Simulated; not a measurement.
# K2Yb2S3Zn, PBE: a self-consistent calculation at fixed positions

Program: an electronic-structure code (development build), plane waves with its own PAW datasets. The cell is a crystal's, with a point defect. It was generated, and needn't be a real material.

## Input

Lengths are in Å, energies in eV and positions fractional. Keys for the starting density, mixing and convergence are left out.

```yaml
crystal:
  lattice:
    - [5.946, 3.594874, 0.110995]
    - [-2.027932, 3.674431, -0.023374]
    - [2.103598, 1.219643, 7.275614]
  atoms:
    - { symbol: K, position: [0.976675, 0.976861, 0.988795] }
    - { symbol: K, position: [0.520427, 0.485678, 0.992148] }
    - { symbol: Yb, position: [0.992663, 0.47097, 0.51009] }
    - { symbol: Yb, position: [0.498014, 0.010023, 0.506672] }
    - { symbol: S, position: [0.273841, 0.47054, 0.702572] }
    - { symbol: S, position: [0.768404, 0.986729, 0.71888] }
    - { symbol: S, position: [0.236923, 0.996852, 0.278009] }
    - { symbol: Zn, position: [0.7317, 0.519048, 0.28444] }
kpoints:
  mp_grid: { grid: [3, 4, 3], shift: [0.5, 0.0, 0.0] }
magnetization:
  spin_polarized: false
scf:
  occupations: { method: fermi_dirac }
  lower_state_search: "off"
hamiltonian:
  pseudopotentials: { kind: paw }
  xc: pbe
basis:
  ecutwfc: 420
```

## Result

- Free energy: -36700.0301 eV per cell, -4587.5038 eV per atom (its zero depends on the PAW datasets)
- Energy extrapolated to zero smearing: -36699.9142 eV per cell
- Valence electrons: 96
- k-points at the start of the run: 19
- Spin: not polarised

Electrons near each atom are the smooth valence density's integral over a sphere (radii in Å: K 1.40, Yb 1.40, S 1.32, Zn 1.40). The spheres may overlap, only waves up to 11 Å⁻¹ are summed, and the values aren't ionic charges.

| Atom | Electrons |
|---|---|
| K 1 | 7.89 |
| K 2 | 7.88 |
| Yb 3 | 21.98 |
| Yb 4 | 22.05 |
| S 5 | 5.36 |
| S 6 | 5.37 |
| S 7 | 5.27 |
| Zn 8 | 11.12 |

Long-wave Fourier components of the smooth valence density, as its integral over the cell times exp(-iG·r), in electrons:

| h k l | d, Å | Re | Im |
|---|---|---|---|
| 0 0 1 | 7.235 | -34.3 | -2.50 |
| 1 0 0 | 6.549 | -1.10 | 8.48 |
| 1 0 1 | 5.935 | 5.37 | 1.62 |
| 1 0 -1 | 4.209 | -4.92 | -1.12 |
| 0 1 0 | 4.193 | -5.14 | -3.52 |
| 1 0 2 | 3.735 | -2.87 | -3.94 |
| 0 1 -1 | 3.648 | -0.34 | -0.65 |
| 0 0 2 | 3.618 | 29.6 | -0.63 |
| 0 1 1 | 3.609 | 3.08 | 9.92 |
| 1 1 0 | 3.600 | -23.9 | -7.29 |
| 1 1 1 | 3.470 | 27.5 | 3.96 |
| 1 -1 0 | 3.467 | -19.8 | -5.77 |
| 2 0 1 | 3.444 | -24.7 | 6.36 |
| 1 -1 1 | 3.382 | 27.1 | -3.07 |

This state isn't known to be the ground state.
